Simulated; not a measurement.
# Rb2Te2Au2, PBEsol: a self-consistent calculation at fixed positions

Program: an electronic-structure code (development build), plane waves with its own PAW datasets. The cell is disordered. It was generated, and needn't be a real material.

## Input

Lengths are in Å, energies in eV and positions fractional. Keys for the starting density, mixing and convergence are left out.

```yaml
crystal:
  lattice:
    - [6.303398, 0.103725, 1.081483]
    - [-0.671721, 5.620417, 0.036152]
    - [-1.117824, -0.534254, 5.630328]
  atoms:
    - { symbol: Rb, position: [0.281159, 0.532652, 0.223524] }
    - { symbol: Rb, position: [0.707324, 0.083013, 0.263645] }
    - { symbol: Te, position: [0.874438, 0.602057, 0.582565] }
    - { symbol: Te, position: [0.492484, 0.780714, 0.747864] }
    - { symbol: Au, position: [0.417045, 0.269576, 0.711531] }
    - { symbol: Au, position: [0.988455, 0.084204, 0.772561] }
kpoints:
  mp_grid: { grid: [3, 3, 3], shift: [0.5, 0.5, 0.5] }
magnetization:
  spin_polarized: false
scf:
  occupations: { method: fermi_dirac }
  lower_state_search: "off"
hamiltonian:
  pseudopotentials: { kind: paw }
  xc: pbesol
basis:
  ecutwfc: 420
```

## Result

- Free energy: -46251.9107 eV per cell, -7708.6518 eV per atom (its zero depends on the PAW datasets)
- Energy extrapolated to zero smearing: -46251.8718 eV per cell
- Valence electrons: 88
- k-points at the start of the run: 14
- Spin: not polarised

Electrons near each atom are the smooth valence density's integral over a sphere (radii in Å: Rb 1.40, Te 1.40, Au 1.40). The spheres may overlap, only waves up to 11 Å⁻¹ are summed, and the values aren't ionic charges.

| Atom | Electrons |
|---|---|
| Rb 1 | 7.48 |
| Rb 2 | 7.48 |
| Te 3 | 14.04 |
| Te 4 | 14.07 |
| Au 5 | 17.76 |
| Au 6 | 17.69 |

Long-wave Fourier components of the smooth valence density, as the integral over the cell of the density times exp(-iG·r), in electrons:

| h k l | d, Å | Re | Im |
|---|---|---|---|
| 1 0 0 | 6.361 | -5.20 | 1.95 |
| 0 0 1 | 5.750 | -13.0 | 39.1 |
| 0 1 0 | 5.620 | 3.18 | -5.38 |
| 1 -1 0 | 4.442 | 12.5 | 6.53 |
| 1 0 -1 | 4.340 | -4.58 | -4.00 |
| 1 0 1 | 4.195 | 0.50 | -9.69 |
| 0 1 -1 | 4.159 | 4.30 | -12.4 |
| 1 1 0 | 4.014 | -2.23 | 4.33 |
| 0 1 1 | 3.893 | 13.4 | 5.33 |
| 1 -1 1 | 3.564 | 7.52 | 32.3 |
| 1 -1 -1 | 3.468 | -4.75 | -5.58 |
| 1 1 -1 | 3.402 | -2.13 | 1.11 |
| 1 1 1 | 3.190 | 24.5 | -4.54 |
| 2 0 0 | 3.180 | 20.1 | 22.6 |

This state isn't known to be the ground state.
